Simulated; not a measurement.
# BaBi2In2, r2SCAN: a self-consistent calculation at fixed positions

Program: an electronic-structure code (development build), plane waves with its own PAW datasets. The cell is a known structure type with other elements put in, at an estimated volume. It was generated, and needn't be a real material.

## Input

Lengths are in Å, energies in eV and positions fractional. Keys for the starting density, mixing and convergence are left out.

```yaml
crystal:
  lattice:
    - [5.054988, 0.0, 0.0]
    - [-2.527494, 4.377752, 0.0]
    - [0.0, 0.0, 8.301915]
  atoms:
    - { symbol: Ba, position: [0.0, 0.0, 0.0] }
    - { symbol: Bi, position: [0.6667, 0.3333, 0.24992] }
    - { symbol: Bi, position: [0.3333, 0.6667, 0.75008] }
    - { symbol: In, position: [0.6667, 0.3333, 0.6276] }
    - { symbol: In, position: [0.3333, 0.6667, 0.3724] }
kpoints:
  mp_grid: { grid: [4, 4, 2], shift: [0.0, 0.0, 0.0] }
magnetization:
  spin_polarized: false
scf:
  occupations: { method: fermi_dirac }
  lower_state_search: "off"
hamiltonian:
  pseudopotentials: { kind: paw }
  xc: r2scan
basis:
  ecutwfc: 500
```

## Result

- Free energy: -42012.4212 eV per cell, -8402.4842 eV per atom (its zero depends on the PAW datasets)
- Energy extrapolated to zero smearing: -42012.3860 eV per cell
- Valence electrons: 66
- k-points at the start of the run: 14
- Spin: not polarised

Electrons near each atom are the smooth valence density's integral over a sphere (radii in Å: Ba 1.40, Bi 1.40, In 1.40). The spheres may overlap, only waves up to 11 Å⁻¹ are summed, and the values aren't ionic charges.

| Atom | Electrons |
|---|---|
| Ba 1 | 7.34 |
| Bi 2 | 12.93 |
| Bi 3 | 12.93 |
| In 4 | 11.38 |
| In 5 | 11.38 |

Long-wave Fourier components of the smooth valence density, as its integral over the cell times exp(-iG·r), in electrons:

| h k l | d, Å | Re | Im |
|---|---|---|---|
| 0 0 1 | 8.302 | -8.22 | 0.00 |
| 1 0 0 | 4.378 | -15.0 | 0.00 |
| 0 1 0 | 4.378 | -15.0 | 0.00 |
| 1 -1 0 | 4.378 | -15.0 | 0.00 |
| 0 0 2 | 4.151 | -16.3 | 0.00 |
| 0 1 1 | 3.872 | 5.25 | 0.00 |
| 0 1 -1 | 3.872 | 17.2 | 0.00 |
| 1 0 1 | 3.872 | 17.2 | 0.00 |
| 1 0 -1 | 3.872 | 5.25 | 0.00 |
| 1 -1 1 | 3.872 | 5.26 | 0.00 |
| 1 -1 -1 | 3.872 | 17.2 | 0.00 |
| 0 1 2 | 3.012 | -1.55 | 0.00 |
| 0 1 -2 | 3.012 | 24.8 | 0.00 |
| 1 0 2 | 3.012 | 24.8 | 0.00 |

This state isn't known to be the ground state.
